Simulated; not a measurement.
# ClLiP2, r2SCAN: a self-consistent calculation at fixed positions

Program: an electronic-structure code (development build), plane waves with its own PAW datasets. The cell is a known structure type with other elements put in, then strained and with its atoms displaced. It was generated, and needn't be a real material.

## Input

Lengths are in Å, energies in eV and positions fractional. Keys for the starting density, mixing and convergence are left out.

```yaml
crystal:
  lattice:
    - [-0.001537, 3.198553, 3.209564]
    - [3.181769, -0.000461, 3.208487]
    - [3.181902, 3.19761, -0.000594]
  atoms:
    - { symbol: Cl, position: [0.999941, 0.00331, 0.995602] }
    - { symbol: Li, position: [0.499463, 0.518574, 0.499822] }
    - { symbol: P, position: [0.229488, 0.262835, 0.244501] }
    - { symbol: P, position: [0.748988, 0.750886, 0.751013] }
kpoints:
  mp_grid: { grid: [5, 5, 5], shift: [0.5, 0.5, 0.0] }
magnetization:
  spin_polarized: false
scf:
  occupations: { method: fermi_dirac }
  lower_state_search: "off"
hamiltonian:
  pseudopotentials: { kind: paw }
  xc: r2scan
basis:
  ecutwfc: 500
```

## Result

- Free energy: -2804.1176 eV per cell, -701.0294 eV per atom (its zero depends on the PAW datasets)
- Energy extrapolated to zero smearing: -2804.0915 eV per cell
- Valence electrons: 20
- k-points at the start of the run: 63
- Spin: not polarised

Electrons near each atom are the smooth valence density's integral over a sphere (radii in Å: Cl 1.28, Li 1.40, P 1.39). The spheres may overlap, only waves up to 11 Å⁻¹ are summed, and the values aren't ionic charges.

| Atom | Electrons |
|---|---|
| Cl 1 | 6.21 |
| Li 2 | 2.72 |
| P 3 | 4.02 |
| P 4 | 4.02 |

Long-wave Fourier components of the smooth valence density, as its integral over the cell times exp(-iG·r), in electrons:

| h k l | d, Å | Re | Im |
|---|---|---|---|
| 1 0 0 | 3.693 | 2.66 | 0.04 |
| 0 0 1 | 3.691 | 2.46 | 0.12 |
| 0 1 0 | 3.691 | 2.18 | 0.16 |
| 1 1 1 | 3.690 | 2.15 | 0.27 |
| 1 1 0 | 3.209 | 1.80 | -0.40 |
| 1 0 1 | 3.198 | 1.87 | -0.21 |
| 0 1 1 | 3.183 | 1.84 | -0.09 |
| 2 1 1 | 2.266 | 4.84 | -0.03 |
| 0 1 -1 | 2.265 | 4.86 | -0.36 |
| 1 0 -1 | 2.260 | 4.79 | 0.01 |
| 1 2 1 | 2.259 | 4.84 | -0.39 |
| 1 -1 0 | 2.256 | 4.77 | 0.36 |
| 1 1 2 | 2.256 | 4.80 | -0.04 |
| 2 1 0 | 1.934 | -0.23 | 0.12 |

This state isn't known to be the ground state.
